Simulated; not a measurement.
# Sm2O2I2, a composed functional: a self-consistent calculation at fixed positions

Program: an electronic-structure code (development build), plane waves with its own PAW datasets. The cell is a known structure type with other elements put in, at an estimated volume. It was generated, and needn't be a real material.

## Input

Lengths are in Å, energies in eV and positions fractional. Keys for the starting density, mixing and convergence are left out.

```yaml
crystal:
  lattice:
    - [4.11828, 0.0, 0.0]
    - [0.0, 4.11828, 0.0]
    - [0.0, 0.0, 9.342037]
  atoms:
    - { symbol: Sm, position: [0.0, 0.5, 0.13], spin: 5.0 }
    - { symbol: Sm, position: [0.5, 0.0, 0.87], spin: -5.0 }
    - { symbol: O, position: [0.0, 0.0, 0.0] }
    - { symbol: O, position: [0.5, 0.5, 0.0] }
    - { symbol: I, position: [0.0, 0.5, 0.67] }
    - { symbol: I, position: [0.5, 0.0, 0.33] }
kpoints:
  mp_grid: { grid: [5, 5, 2], shift: [0, 0, 0] }
magnetization:
  spin_polarized: true
scf:
  occupations: { method: fermi_dirac }
hamiltonian:
  pseudopotentials: { kind: paw }
  xc:
    exchange: pbe
    correlation: pbe
    exx: { coeff: 0.352, omega: 0.253 }
basis:
  ecutwfc: 420
```

## Result

- Free energy: -32679.5322 eV per cell, -5446.5887 eV per atom (its zero depends on the PAW datasets)
- Energy extrapolated to zero smearing: -32679.5322 eV per cell
- Valence electrons: 78
- k-points at the start of the run: 12
- Spin: collinear
- Total spin moment of the cell: about 0.0 μB

Electrons near each atom are the smooth valence density's integral over a sphere (radii in Å: Sm 1.40, O 0.95, I 1.40). The spheres may overlap, only waves up to 11 Å⁻¹ are summed, and the values aren't ionic charges. The spin moments are the program's own, from other spheres that don't overlap.

| Atom | Electrons | Spin moment, μB |
|---|---|---|
| Sm 1 | 13.44 | 4.93 |
| Sm 2 | 13.44 | -4.93 |
| O 3 | 5.72 | 0.00 |
| O 4 | 5.72 | 0.00 |
| I 5 | 15.14 | 0.01 |
| I 6 | 15.14 | -0.01 |

Long-wave Fourier components of the smooth valence density, as its integral over the cell times exp(-iG·r), in electrons:

| h k l | d, Å | Re | Im |
|---|---|---|---|
| 0 0 1 | 9.342 | 16.4 | 0.00 |
| 0 0 2 | 4.671 | -4.76 | 0.00 |
| 0 1 1 | 3.768 | 0.00 | -6.20 |
| 0 1 -1 | 3.768 | 0.00 | 6.20 |
| 1 0 1 | 3.768 | 0.00 | 6.20 |
| 1 0 -1 | 3.768 | 0.00 | -6.20 |
| 0 0 3 | 3.114 | 16.5 | 0.00 |
| 0 1 2 | 3.089 | 0.00 | 35.1 |
| 0 1 -2 | 3.089 | 0.00 | -35.1 |
| 1 0 2 | 3.089 | 0.00 | -35.1 |
| 1 0 -2 | 3.089 | 0.00 | 35.1 |
| 1 1 0 | 2.912 | -27.2 | -0.01 |
| 1 -1 0 | 2.912 | -27.2 | -0.01 |
| 1 1 1 | 2.780 | 6.93 | -0.01 |

This state isn't known to be the ground state. An open f shell has many self-consistent states, and a run often ends in a higher one.
